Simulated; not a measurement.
# Ni2Eu2, PBE +U: a self-consistent calculation at fixed positions

Program: an electronic-structure code (development build), plane waves with its own PAW datasets. The cell is a known structure type with other elements put in, at an estimated volume. It was generated, and needn't be a real material.

## Input

Lengths are in Å, energies in eV and positions fractional. Keys for the starting density, mixing and convergence are left out.

```yaml
crystal:
  lattice:
    - [0.0, 3.73391919, 3.73391919]
    - [3.73391919, 0.0, 3.73391919]
    - [3.73391919, 3.73391919, 0.0]
  atoms:
    - { symbol: Ni, position: [0.5, 0.5, 0.5] }
    - { symbol: Ni, position: [0.75, 0.75, 0.75] }
    - { symbol: Eu, position: [0.0, 0.0, 0.0] }
    - { symbol: Eu, position: [0.25, 0.25, 0.25] }
kpoints:
  mp_grid: { grid: [4, 4, 4], shift: [0.0, 0.0, 0.0] }
magnetization:
  spin_polarized: true
scf:
  occupations: { method: fermi_dirac }
hamiltonian:
  pseudopotentials: { kind: paw }
  xc: pbe
  hubbard:
    projectors: all-electron-ortho-atomic
    sites: [{ species: Eu, l: f, u_eff: 6.52 }]
basis:
  ecutwfc: 420
```

## Result

- Free energy: -29210.1559 eV per cell, -7302.5390 eV per atom (its zero depends on the PAW datasets)
- Energy extrapolated to zero smearing: -29210.0695 eV per cell
- Valence electrons: 70
- k-points at the start of the run: 8
- Spin: collinear
- Total spin moment of the cell: about 14.2 μB

Electrons near each atom are the smooth valence density's integral over a sphere (radii in Å: Ni 1.38, Eu 1.40). The spheres may overlap, only waves up to 11 Å⁻¹ are summed, and the values aren't ionic charges. The spin moments are the program's own, from other spheres that don't overlap.

| Atom | Electrons | Spin moment, μB |
|---|---|---|
| Ni 1 | 17.09 | -0.35 |
| Ni 2 | 17.09 | -0.35 |
| Eu 3 | 14.99 | 7.08 |
| Eu 4 | 14.99 | 7.08 |

Long-wave Fourier components of the smooth valence density, as its integral over the cell times exp(-iG·r), in electrons:

| h k l | d, Å | Re | Im |
|---|---|---|---|
| 0 0 1 | 4.312 | -3.13 | 3.13 |
| 0 1 0 | 4.312 | -3.13 | 3.13 |
| 1 0 0 | 4.312 | -3.13 | 3.13 |
| 1 1 1 | 4.312 | -3.13 | -3.13 |
| 0 1 -1 | 2.640 | 42.7 | 0.00 |
| 1 0 -1 | 2.640 | 42.7 | 0.00 |
| 1 1 2 | 2.640 | 42.7 | 0.00 |
| 1 2 1 | 2.640 | 42.7 | 0.00 |
| 1 -1 0 | 2.640 | 42.7 | 0.00 |
| 2 1 1 | 2.640 | 42.7 | 0.00 |
| 0 1 2 | 2.252 | -4.23 | -4.23 |
| 0 2 1 | 2.252 | -4.23 | -4.23 |
| 1 0 2 | 2.252 | -4.23 | -4.23 |
| 1 1 -1 | 2.252 | -4.23 | 4.23 |

This state isn't known to be the ground state.
